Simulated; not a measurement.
# Tl4In4Se4, r2SCAN: a self-consistent calculation at fixed positions

Program: an electronic-structure code (development build), plane waves with its own PAW datasets. The cell is a known structure type with other elements put in, then strained and with its atoms displaced. It was generated, and needn't be a real material.

## Input

Lengths are in Å, energies in eV and positions fractional. Keys for the starting density, mixing and convergence are left out.

```yaml
crystal:
  lattice:
    - [7.941081, 0.133458, -0.138625]
    - [0.064767, 3.908359, -0.041347]
    - [-0.168549, -0.103589, 9.884895]
  atoms:
    - { symbol: Tl, position: [0.899276, 0.223602, 0.382179] }
    - { symbol: Tl, position: [0.623146, 0.767431, 0.875161] }
    - { symbol: Tl, position: [0.401867, 0.206992, 0.114679] }
    - { symbol: Tl, position: [0.133224, 0.71196, 0.670481] }
    - { symbol: In, position: [0.01291, 0.744436, 0.179348] }
    - { symbol: In, position: [0.500468, 0.238966, 0.650339] }
    - { symbol: In, position: [0.489514, 0.724792, 0.317855] }
    - { symbol: In, position: [0.941854, 0.230629, 0.813215] }
    - { symbol: Se, position: [0.166921, 0.275975, 0.438291] }
    - { symbol: Se, position: [0.320691, 0.78995, 0.963441] }
    - { symbol: Se, position: [0.665125, 0.253459, 0.017829] }
    - { symbol: Se, position: [0.837807, 0.743819, 0.565742] }
kpoints:
  mp_grid: { grid: [3, 5, 2], shift: [0.5, 0.5, 0.0] }
magnetization:
  spin_polarized: false
scf:
  occupations: { method: cold, width: 0.1485 }
  lower_state_search: "off"
hamiltonian:
  pseudopotentials: { kind: paw }
  xc: r2scan
basis:
  ecutwfc: 500
```

## Result

- Free energy: -90188.0080 eV per cell, -7515.6673 eV per atom (its zero depends on the PAW datasets)
- Energy extrapolated to zero smearing: -90188.0068 eV per cell
- Valence electrons: 168
- k-points at the start of the run: 16
- Spin: not polarised

Electrons near each atom are the smooth valence density's integral over a sphere (radii in Å: Tl 1.40, In 1.40, Se 1.40). The spheres may overlap, only waves up to 11 Å⁻¹ are summed, and the values aren't ionic charges.

| Atom | Electrons |
|---|---|
| Tl 1 | 11.70 |
| Tl 2 | 11.68 |
| Tl 3 | 11.77 |
| Tl 4 | 11.44 |
| In 5 | 11.31 |
| In 6 | 11.29 |
| In 7 | 11.34 |
| In 8 | 11.39 |
| Se 9 | 15.37 |
| Se 10 | 15.37 |
| Se 11 | 15.54 |
| Se 12 | 15.17 |

Long-wave Fourier components of the smooth valence density, as its integral over the cell times exp(-iG·r), in electrons:

| h k l | d, Å | Re | Im |
|---|---|---|---|
| 0 0 1 | 9.879 | 2.56 | 4.17 |
| 1 0 0 | 7.934 | -0.14 | 1.27 |
| 1 0 -1 | 6.291 | -20.9 | -0.05 |
| 1 0 1 | 6.086 | -37.7 | 2.39 |
| 0 0 2 | 4.939 | 17.7 | 1.60 |
| 1 0 -2 | 4.259 | -7.11 | -0.70 |
| 1 0 2 | 4.131 | -10.1 | 4.16 |
| 2 0 0 | 3.967 | 12.7 | 4.04 |
| 0 1 0 | 3.906 | 2.96 | -0.09 |
| 2 0 -1 | 3.725 | -11.0 | 5.48 |
| 0 1 -1 | 3.658 | 14.3 | 2.49 |
| 2 0 1 | 3.639 | 2.18 | -9.85 |
| 0 1 1 | 3.608 | 0.99 | 4.07 |
| 1 1 0 | 3.551 | 1.57 | 2.11 |

This state isn't known to be the ground state.
